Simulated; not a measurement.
# CuN, a composed functional: a self-consistent calculation at fixed positions

Program: an electronic-structure code (development build), plane waves with its own PAW datasets. The cell is a known structure type with other elements put in, at an estimated volume. It was generated, and needn't be a real material.

## Input

Lengths are in Å, energies in eV and positions fractional. Keys for the starting density, mixing and convergence are left out.

```yaml
crystal:
  lattice:
    - [0.0, 1.928025, 1.928025]
    - [1.928025, 0.0, 1.928025]
    - [1.928025, 1.928025, 0.0]
  atoms:
    - { symbol: Cu, position: [0.0, 0.0, 0.0], spin: 1.0 }
    - { symbol: "N", position: [0.5, 0.5, 0.5] }
kpoints:
  mp_grid: { grid: [8, 8, 8], shift: [0, 0, 0] }
magnetization:
  spin_polarized: true
scf:
  occupations: { method: fermi_dirac, width: 0.1209 }
hamiltonian:
  pseudopotentials: { kind: paw }
  xc:
    exchange: pbe
    correlation: pbe
    exx: [{ coeff: 0.259, omega: 0.568 }, { coeff: 0.087 }]
basis:
  ecutwfc: 420
```

## Result

- Free energy: -7004.6090 eV per cell, -3502.3045 eV per atom (its zero depends on the PAW datasets)
- Energy extrapolated to zero smearing: -7004.5926 eV per cell
- Valence electrons: 24
- k-points at the start of the run: 29
- Spin: collinear
- Total spin moment of the cell: about 0.3 μB

Electrons near each atom are the smooth valence density's integral over a sphere (radii in Å: Cu 1.40, N 1.02). The spheres may overlap, only waves up to 11 Å⁻¹ are summed, and the values aren't ionic charges. The spin moments are the program's own, from other spheres that don't overlap.

| Atom | Electrons | Spin moment, μB |
|---|---|---|
| Cu 1 | 20.41 | 0.18 |
| N 2 | 5.10 | 0.12 |

Long-wave Fourier components of the smooth valence density, as its integral over the cell times exp(-iG·r), in electrons:

| h k l | d, Å | Re | Im |
|---|---|---|---|
| 0 1 0 | 2.226 | 9.83 | 0.00 |
| 1 0 0 | 2.226 | 9.83 | 0.00 |
| 1 1 1 | 2.226 | 9.83 | 0.00 |
| 0 0 1 | 2.226 | 9.83 | 0.00 |
| 0 1 1 | 1.928 | 13.0 | 0.00 |
| 1 0 1 | 1.928 | 13.0 | 0.00 |
| 1 1 0 | 1.928 | 13.0 | 0.00 |
| 1 1 2 | 1.363 | 8.35 | 0.00 |
| 1 2 1 | 1.363 | 8.35 | 0.00 |
| 1 -1 0 | 1.363 | 8.35 | 0.00 |
| 2 1 1 | 1.363 | 8.35 | 0.00 |
| 0 1 -1 | 1.363 | 8.35 | 0.00 |
| 1 0 -1 | 1.363 | 8.35 | 0.00 |
| 0 2 1 | 1.163 | 5.52 | 0.00 |

This state isn't known to be the ground state.
